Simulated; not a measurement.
# OsO2K2Cl4, ωPBEh: a self-consistent calculation at fixed positions

Program: an electronic-structure code (development build), plane waves with its own PAW datasets. The cell is strained, with displaced atoms. It was generated, and needn't be a real material.

## Input

Lengths are in Å, energies in eV and positions fractional. Keys for the starting density, mixing and convergence are left out.

```yaml
crystal:
  lattice:
    - [-3.513683, 3.527704, 4.444845]
    - [3.514428, -3.507691, 4.429452]
    - [3.507438, 3.501446, -4.428857]
  atoms:
    - { symbol: Os, position: [0.995182, 0.974548, 0.000387] }
    - { symbol: O, position: [0.212952, 0.18127, 0.981727] }
    - { symbol: O, position: [0.810384, 0.762932, 0.008738] }
    - { symbol: K, position: [0.74276, 0.242179, 0.488649] }
    - { symbol: K, position: [0.245655, 0.767431, 0.492348] }
    - { symbol: Cl, position: [0.214509, 0.218996, 0.445197] }
    - { symbol: Cl, position: [0.221363, 0.768144, 0.007574] }
    - { symbol: Cl, position: [0.803428, 0.800369, 0.55848] }
    - { symbol: Cl, position: [0.784489, 0.228286, 0.983713] }
kpoints:
  mp_grid: { grid: [2, 2, 2], shift: [0, 0, 0] }
magnetization:
  spin_polarized: false
scf:
  occupations: { method: gaussian, width: 0.0135 }
hamiltonian:
  pseudopotentials: { kind: paw }
  xc: wpbeh
basis:
  ecutwfc: 420
```

## Result

The hybrid ran on the mesh above. Its free energy and density were then corrected to a 3×3×4 mesh, by adding the change that a PBE run showed between the two meshes.

- Free energy: -19916.7806 eV per cell, -2212.9756 eV per atom (its zero depends on the PAW datasets)
- Valence electrons: 74
- k-points at the start of the run: 8
- Spin: not polarised

Electrons near each atom are the smooth valence density's integral over a sphere (radii in Å: Os 1.40, O 0.95, K 1.40, Cl 1.28). The spheres may overlap, only waves up to 11 Å⁻¹ are summed, and the values aren't ionic charges.

| Atom | Electrons |
|---|---|
| Os 1 | 15.63 |
| O 2 | 5.51 |
| O 3 | 5.61 |
| K 4 | 7.80 |
| K 5 | 7.80 |
| Cl 6 | 6.39 |
| Cl 7 | 6.46 |
| Cl 8 | 6.40 |
| Cl 9 | 6.31 |

Long-wave Fourier components of the smooth valence density, as its integral over the cell times exp(-iG·r), in electrons:

| h k l | d, Å | Re | Im |
|---|---|---|---|
| 1 0 0 | 5.522 | 21.6 | -0.14 |
| 0 1 0 | 5.507 | 21.1 | 2.25 |
| 1 0 -1 | 5.506 | 19.3 | -0.09 |
| 0 1 -1 | 5.498 | 15.4 | 2.25 |
| 1 -1 0 | 4.972 | 9.71 | -4.89 |
| 0 0 1 | 4.963 | 10.2 | -0.12 |
| 1 1 -1 | 4.437 | 9.44 | 0.87 |
| 1 -1 1 | 3.514 | 14.5 | -1.92 |
| 1 -1 -1 | 3.511 | 14.8 | -3.56 |
| 2 0 -1 | 3.316 | 13.2 | 1.84 |
| 1 1 0 | 3.313 | 13.6 | 1.81 |
| 0 2 -1 | 3.305 | 11.7 | -1.74 |
| 1 1 -2 | 3.303 | 11.5 | 0.54 |
| 2 -1 0 | 2.968 | 9.43 | -1.83 |

This state isn't known to be the ground state.
